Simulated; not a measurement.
# Li4Zn4P4Mg, PBE: a self-consistent calculation at fixed positions

Program: an electronic-structure code (development build), plane waves with its own PAW datasets. The cell is a crystal's, with a point defect. It was generated, and needn't be a real material.

## Input

Lengths are in Å, energies in eV and positions fractional. Keys for the starting density, mixing and convergence are left out.

```yaml
crystal:
  lattice:
    - [-2.943698, 2.917677, 5.956173]
    - [2.913872, -2.910325, 5.937585]
    - [2.945909, 2.931124, -0.005619]
  atoms:
    - { symbol: Li, position: [0.373301, 0.362699, 0.497048] }
    - { symbol: Li, position: [0.383877, 0.889686, 0.997962] }
    - { symbol: Li, position: [0.863032, 0.366737, 0.980594] }
    - { symbol: Li, position: [0.892292, 0.86675, 0.48297] }
    - { symbol: Zn, position: [0.132809, 0.11917, 0.532642] }
    - { symbol: Zn, position: [0.142376, 0.602455, 0.969642] }
    - { symbol: Zn, position: [0.617746, 0.119542, 0.000822] }
    - { symbol: Zn, position: [0.618429, 0.600743, 0.490773] }
    - { symbol: P, position: [0.994587, 0.005873, 0.990747] }
    - { symbol: P, position: [0.000972, 0.50053, 0.462864] }
    - { symbol: P, position: [0.506289, 0.009, 0.485778] }
    - { symbol: P, position: [0.487116, 0.515024, 0.021928] }
    - { symbol: Mg, position: [0.185785, 0.756332, 0.408039] }
kpoints:
  mp_grid: { grid: [3, 3, 4], shift: [0.5, 0.5, 0.5] }
magnetization:
  spin_polarized: false
scf:
  occupations: { method: fermi_dirac }
  lower_state_search: "off"
hamiltonian:
  pseudopotentials: { kind: paw }
  xc: pbe
basis:
  ecutwfc: 420
```

## Result

- Free energy: -19043.6386 eV per cell, -1464.8953 eV per atom (its zero depends on the PAW datasets)
- Energy extrapolated to zero smearing: -19043.5488 eV per cell
- Valence electrons: 90
- k-points at the start of the run: 18
- Spin: not polarised

Electrons near each atom are the smooth valence density's integral over a sphere (radii in Å: Li 1.40, Zn 1.40, P 1.39, Mg 1.40). The spheres may overlap, only waves up to 11 Å⁻¹ are summed, and the values aren't ionic charges.

| Atom | Electrons |
|---|---|
| Li 1 | 3.00 |
| Li 2 | 2.95 |
| Li 3 | 2.85 |
| Li 4 | 3.12 |
| Zn 5 | 11.33 |
| Zn 6 | 11.57 |
| Zn 7 | 11.27 |
| Zn 8 | 11.28 |
| P 9 | 4.62 |
| P 10 | 4.59 |
| P 11 | 4.57 |
| P 12 | 4.64 |
| Mg 13 | 9.52 |

Long-wave Fourier components of the smooth valence density, as its integral over the cell times exp(-iG·r), in electrons:

| h k l | d, Å | Re | Im |
|---|---|---|---|
| 1 0 0 | 6.800 | 1.63 | -10.3 |
| 0 1 0 | 6.772 | -0.87 | 6.92 |
| 1 1 0 | 5.947 | 8.96 | 3.72 |
| 0 0 1 | 4.156 | -6.74 | -2.42 |
| 1 -1 0 | 4.131 | -7.23 | -3.04 |
| 2 1 0 | 3.581 | 5.59 | -4.45 |
| 1 2 0 | 3.568 | -4.77 | 8.74 |
| 1 0 -1 | 3.555 | -2.39 | 4.39 |
| 0 1 1 | 3.546 | 5.18 | -5.59 |
| 0 1 -1 | 3.538 | -4.76 | -7.16 |
| 1 0 1 | 3.537 | -3.98 | 6.88 |
| 1 1 -1 | 3.411 | -0.98 | 28.4 |
| 1 1 1 | 3.402 | 2.33 | 21.5 |
| 2 0 0 | 3.400 | 2.98 | -32.8 |

This state isn't known to be the ground state.
